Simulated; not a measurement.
# Hf8O15, r2SCAN: a self-consistent calculation at fixed positions

Program: an electronic-structure code (development build), plane waves with its own PAW datasets. The cell is a crystal's, with a point defect. It was generated, and needn't be a real material.

## Input

Lengths are in Å, energies in eV and positions fractional. Keys for the starting density, mixing and convergence are left out.

```yaml
crystal:
  lattice:
    - [0.0, 5.0843266, 5.0843266]
    - [5.0843266, 0.0, 5.0843266]
    - [5.0843266, 5.0843266, 0.0]
  atoms:
    - { symbol: Hf, position: [0.003473026, 0.003473026, 0.003473026], spin: 0.25 }
    - { symbol: Hf, position: [0.003473026, 0.003473026, 0.489580923], spin: 0.25 }
    - { symbol: Hf, position: [0.003473026, 0.489580923, 0.003473026], spin: 0.25 }
    - { symbol: Hf, position: [0.0, 0.5, 0.5] }
    - { symbol: Hf, position: [0.489580923, 0.003473026, 0.003473026], spin: 0.25 }
    - { symbol: Hf, position: [0.5, 0.0, 0.5] }
    - { symbol: Hf, position: [0.5, 0.5, 0.0] }
    - { symbol: Hf, position: [0.5, 0.5, 0.5] }
    - { symbol: O, position: [0.125, 0.125, 0.125] }
    - { symbol: O, position: [0.125, 0.125, 0.625] }
    - { symbol: O, position: [0.125, 0.625, 0.125] }
    - { symbol: O, position: [0.125, 0.625, 0.625] }
    - { symbol: O, position: [0.625, 0.125, 0.125] }
    - { symbol: O, position: [0.625, 0.125, 0.625] }
    - { symbol: O, position: [0.625, 0.625, 0.125] }
    - { symbol: O, position: [0.625, 0.625, 0.625] }
    - { symbol: O, position: [0.375, 0.375, 0.375] }
    - { symbol: O, position: [0.375, 0.375, 0.875] }
    - { symbol: O, position: [0.375, 0.875, 0.375] }
    - { symbol: O, position: [0.375, 0.875, 0.875] }
    - { symbol: O, position: [0.875, 0.375, 0.375] }
    - { symbol: O, position: [0.875, 0.375, 0.875] }
    - { symbol: O, position: [0.875, 0.875, 0.375] }
kpoints:
  mp_grid: { grid: [3, 3, 3], shift: [0.0, 0.0, 0.0] }
magnetization:
  spin_polarized: true
scf:
  occupations: { method: fermi_dirac }
hamiltonian:
  pseudopotentials: { kind: paw }
  xc: r2scan
basis:
  ecutwfc: 500
total_charge: 1
```

## Result

- Free energy: -134454.9846 eV per cell, -5845.8689 eV per atom (its zero depends on the PAW datasets)
- Energy extrapolated to zero smearing: -134454.9837 eV per cell
- Valence electrons: 297
- k-points at the start of the run: 4
- Spin: collinear

Electrons near each atom are the smooth valence density's integral over a sphere (radii in Å: Hf 1.40, O 0.95). The spheres may overlap, only waves up to 11 Å⁻¹ are summed, and the values aren't ionic charges. The spin moments are the program's own, from other spheres that don't overlap.

| Atom | Electrons | Spin moment, μB |
|---|---|---|
| Hf 1 | 23.99 | 0.03 |
| Hf 2 | 23.99 | 0.03 |
| Hf 3 | 23.99 | 0.03 |
| Hf 4 | 24.02 | 0.00 |
| Hf 5 | 23.99 | 0.03 |
| Hf 6 | 24.02 | 0.00 |
| Hf 7 | 24.02 | 0.00 |
| Hf 8 | 24.02 | 0.00 |
| O 9 | 5.88 | 0.04 |
| O 10 | 5.82 | 0.03 |
| O 11 | 5.82 | 0.03 |
| O 12 | 5.82 | 0.03 |
| O 13 | 5.82 | 0.03 |
| O 14 | 5.82 | 0.03 |
| O 15 | 5.82 | 0.03 |
| O 16 | 5.84 | 0.00 |
| O 17 | 5.84 | 0.01 |
| O 18 | 5.85 | 0.00 |
| O 19 | 5.85 | 0.00 |
| O 20 | 5.85 | 0.00 |
| O 21 | 5.85 | 0.00 |
| O 22 | 5.85 | 0.00 |
| O 23 | 5.85 | 0.00 |

Long-wave Fourier components of the smooth valence density, as its integral over the cell times exp(-iG·r), in electrons:

| h k l | d, Å | Re | Im |
|---|---|---|---|
| 0 0 1 | 5.871 | -4.00 | -6.92 |
| 0 1 0 | 5.871 | -4.00 | -6.92 |
| 1 0 0 | 5.871 | -4.00 | -6.92 |
| 1 1 1 | 5.871 | 4.00 | -6.92 |
| 0 1 1 | 5.084 | 0.00 | -9.31 |
| 1 0 1 | 5.084 | 0.00 | -9.31 |
| 1 1 0 | 5.084 | 0.00 | -9.31 |
| 0 1 -1 | 3.595 | -4.86 | 0.00 |
| 1 0 -1 | 3.595 | -4.86 | 0.00 |
| 1 1 2 | 3.595 | 4.86 | 0.00 |
| 1 -1 0 | 3.595 | -4.86 | 0.00 |
| 1 2 1 | 3.595 | 4.86 | 0.00 |
| 2 1 1 | 3.595 | 4.86 | 0.00 |
| 0 1 2 | 3.066 | 3.10 | -4.01 |

This state isn't known to be the ground state.
